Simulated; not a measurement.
# Co2Al4Pt8, revPBE: a self-consistent calculation at fixed positions

Program: an electronic-structure code (development build), plane waves with its own PAW datasets. The cell is a known structure type with other elements put in, then strained and with its atoms displaced. It was generated, and needn't be a real material.

## Input

Lengths are in Å, energies in eV and positions fractional. Keys for the starting density, mixing and convergence are left out.

```yaml
crystal:
  lattice:
    - [-0.11711, 4.52793, 4.480545]
    - [4.535077, -0.105506, 4.468941]
    - [4.270001, 4.25125, 0.15957]
  atoms:
    - { symbol: Co, position: [0.119423, 0.115712, 0.138051] }
    - { symbol: Co, position: [0.875612, 0.872872, 0.870982] }
    - { symbol: Al, position: [0.502645, 0.491405, 0.500829] }
    - { symbol: Al, position: [0.000627, 0.492582, 0.505434] }
    - { symbol: Al, position: [0.507173, 0.495218, 0.998255] }
    - { symbol: Al, position: [0.49343, 0.005824, 0.49318] }
    - { symbol: Pt, position: [0.271738, 0.265392, 0.249539] }
    - { symbol: Pt, position: [0.276477, 0.740156, 0.736278] }
    - { symbol: Pt, position: [0.262738, 0.26468, 0.711891] }
    - { symbol: Pt, position: [0.729758, 0.28699, 0.739567] }
    - { symbol: Pt, position: [0.708936, 0.275356, 0.257204] }
    - { symbol: Pt, position: [0.741648, 0.723903, 0.741113] }
    - { symbol: Pt, position: [0.27224, 0.705017, 0.254436] }
    - { symbol: Pt, position: [0.738695, 0.732449, 0.291327] }
kpoints:
  mp_grid: { grid: [4, 4, 4], shift: [0.0, 0.0, 0.0] }
magnetization:
  spin_polarized: false
scf:
  occupations: { method: tetrahedron }
  lower_state_search: "off"
hamiltonian:
  pseudopotentials: { kind: paw }
  xc: revpbe
basis:
  ecutwfc: 420
```

## Result

- Free energy: -112652.2302 eV per cell, -8046.5879 eV per atom (its zero depends on the PAW datasets)
- Valence electrons: 190
- k-points at the start of the run: 36
- Spin: not polarised

Electrons near each atom are the smooth valence density's integral over a sphere (radii in Å: Co 1.39, Al 1.40, Pt 1.40). The spheres may overlap, only waves up to 11 Å⁻¹ are summed, and the values aren't ionic charges.

| Atom | Electrons |
|---|---|
| Co 1 | 18.35 |
| Co 2 | 18.58 |
| Al 3 | 6.19 |
| Al 4 | 5.72 |
| Al 5 | 6.62 |
| Al 6 | 5.46 |
| Pt 7 | 17.99 |
| Pt 8 | 17.83 |
| Pt 9 | 18.04 |
| Pt 10 | 17.93 |
| Pt 11 | 17.95 |
| Pt 12 | 17.96 |
| Pt 13 | 17.89 |
| Pt 14 | 18.04 |

Long-wave Fourier components of the smooth valence density, as its integral over the cell times exp(-iG·r), in electrons:

| h k l | d, Å | Re | Im |
|---|---|---|---|
| 1 0 0 | 5.268 | 2.70 | 0.23 |
| 0 1 0 | 5.249 | 0.27 | 0.28 |
| 1 1 1 | 5.090 | -5.05 | -0.22 |
| 0 0 1 | 4.848 | 5.26 | -0.57 |
| 0 1 1 | 4.447 | -1.02 | 0.23 |
| 1 0 1 | 4.427 | -1.13 | 1.69 |
| 1 1 0 | 4.390 | 2.02 | 0.57 |
| 1 -1 0 | 3.283 | 29.3 | -4.25 |
| 2 1 1 | 3.183 | -28.0 | -0.55 |
| 1 2 1 | 3.182 | -28.8 | 1.66 |
| 1 0 -1 | 3.070 | 27.2 | -1.69 |
| 0 1 -1 | 3.056 | 27.5 | -0.18 |
| 1 1 2 | 3.010 | -27.1 | -1.23 |
| 0 2 1 | 2.761 | -14.8 | -1.28 |

This state isn't known to be the ground state.
